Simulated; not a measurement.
# Lu2Si2Al, a composed functional: a self-consistent calculation at fixed positions

Program: an electronic-structure code (development build), plane waves with its own PAW datasets. The cell is disordered. It was generated, and needn't be a real material.

## Input

Lengths are in Å, energies in eV and positions fractional. Keys for the starting density, mixing and convergence are left out.

```yaml
crystal:
  lattice:
    - [5.782163, -0.654782, -0.521488]
    - [-0.001592, 3.852443, -0.591496]
    - [0.085445, 0.137116, 4.735946]
  atoms:
    - { symbol: Lu, position: [0.636519, 0.708626, 0.549331] }
    - { symbol: Lu, position: [0.147292, 0.223996, 0.371298] }
    - { symbol: Si, position: [0.304626, 0.69368, 0.985488] }
    - { symbol: Si, position: [0.884364, 0.641313, 0.063532] }
    - { symbol: Al, position: [0.63362, 0.124622, 0.092201] }
kpoints:
  mp_grid: { grid: [3, 5, 4], shift: [0.5, 0.5, 0.0] }
magnetization:
  spin_polarized: false
scf:
  occupations: { method: fermi_dirac, width: 0.0131 }
  lower_state_search: "off"
hamiltonian:
  pseudopotentials: { kind: paw }
  xc: { exchange: pbe, correlation: none }
basis:
  ecutwfc: 420
```

## Result

- Free energy: -30999.3614 eV per cell, -6199.8723 eV per atom (its zero depends on the PAW datasets)
- Energy extrapolated to zero smearing: -30999.3611 eV per cell
- Valence electrons: 61
- k-points at the start of the run: 31
- Spin: not polarised

Electrons near each atom are the smooth valence density's integral over a sphere (radii in Å: Lu 1.40, Si 1.40, Al 1.40). The spheres may overlap, only waves up to 11 Å⁻¹ are summed, and the values aren't ionic charges.

| Atom | Electrons |
|---|---|
| Lu 1 | 22.99 |
| Lu 2 | 22.91 |
| Si 3 | 3.41 |
| Si 4 | 3.64 |
| Al 5 | 2.43 |

Long-wave Fourier components of the smooth valence density, as its integral over the cell times exp(-iG·r), in electrons:

| h k l | d, Å | Re | Im |
|---|---|---|---|
| 1 0 0 | 5.792 | -1.36 | -0.23 |
| 0 0 1 | 4.685 | -28.3 | -10.4 |
| 0 1 0 | 3.845 | -2.93 | 2.10 |
| 1 0 -1 | 3.809 | 18.7 | 9.27 |
| 1 0 1 | 3.496 | -10.1 | -15.2 |
| 1 -1 0 | 3.376 | 30.8 | 16.0 |
| 0 1 -1 | 3.184 | 19.5 | 1.02 |
| 1 1 0 | 3.055 | -21.7 | -26.0 |
| 2 0 0 | 2.896 | -7.83 | -31.4 |
| 1 -1 1 | 2.826 | -22.4 | -18.3 |
| 0 1 1 | 2.797 | -14.9 | -5.87 |
| 1 1 -1 | 2.756 | 20.6 | 15.6 |
| 1 -1 -1 | 2.659 | -26.9 | -6.17 |
| 2 0 -1 | 2.566 | 10.6 | 23.4 |

This state isn't known to be the ground state.
